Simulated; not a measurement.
# ReO3, HSE06: a self-consistent calculation at fixed positions

Program: an electronic-structure code (development build), plane waves with its own PAW datasets. The cell is strained, with displaced atoms. It was generated, and needn't be a real material.

## Input

Lengths are in Å, energies in eV and positions fractional. Keys for the starting density, mixing and convergence are left out.

```yaml
crystal:
  lattice:
    - [3.726099, -0.016608, 0.030884]
    - [-0.016608, 3.767793, -0.00955]
    - [0.030884, -0.00955, 3.717946]
  atoms:
    - { symbol: Re, position: [0.024011, 0.014285, 0.035554] }
    - { symbol: O, position: [0.491408, 0.040917, 0.992658] }
    - { symbol: O, position: [0.968916, 0.501568, 0.042374] }
    - { symbol: O, position: [0.019048, 0.01672, 0.480066] }
kpoints:
  mp_grid: { grid: [3, 3, 3], shift: [0, 0, 0] }
magnetization:
  spin_polarized: false
scf:
  occupations: { method: gaussian, width: 0.1952 }
hamiltonian:
  pseudopotentials: { kind: paw }
  xc: hse06
basis:
  ecutwfc: 420
```

## Result

The hybrid ran on the mesh above. Its free energy and density were then corrected to a 5×5×5 mesh, by adding the change that a PBE run showed between the two meshes.

- Free energy: -12568.2937 eV per cell, -3142.0734 eV per atom (its zero depends on the PAW datasets)
- Valence electrons: 33
- k-points at the start of the run: 14
- Spin: not polarised

Electrons near each atom are the smooth valence density's integral over a sphere (radii in Å: Re 1.40, O 0.95). The spheres may overlap, only waves up to 11 Å⁻¹ are summed, and the values aren't ionic charges.

| Atom | Electrons |
|---|---|
| Re 1 | 15.42 |
| O 2 | 5.89 |
| O 3 | 5.85 |
| O 4 | 5.99 |

Long-wave Fourier components of the smooth valence density, as the integral over the cell of the density times exp(-iG·r), in electrons:

| h k l | d, Å | Re | Im |
|---|---|---|---|
| 0 1 0 | 3.768 | 14.3 | -2.61 |
| 1 0 0 | 3.726 | 14.3 | -1.35 |
| 0 0 1 | 3.717 | 14.2 | -3.86 |
| 1 -1 0 | 2.661 | 3.07 | -2.61 |
| 1 0 1 | 2.654 | 2.34 | -3.34 |
| 0 1 -1 | 2.653 | 2.80 | -0.35 |
| 0 1 1 | 2.640 | 2.48 | -1.99 |
| 1 1 0 | 2.638 | 2.60 | -2.52 |
| 1 0 -1 | 2.610 | 2.44 | 3.25 |
| 1 -1 1 | 2.180 | -4.84 | -2.88 |
| 1 1 1 | 2.159 | -5.35 | -1.29 |
| 1 -1 -1 | 2.148 | -4.38 | -1.04 |
| 1 1 -1 | 2.143 | -4.17 | 0.42 |
| 0 2 0 | 1.884 | 12.0 | -2.74 |

This state isn't known to be the ground state.
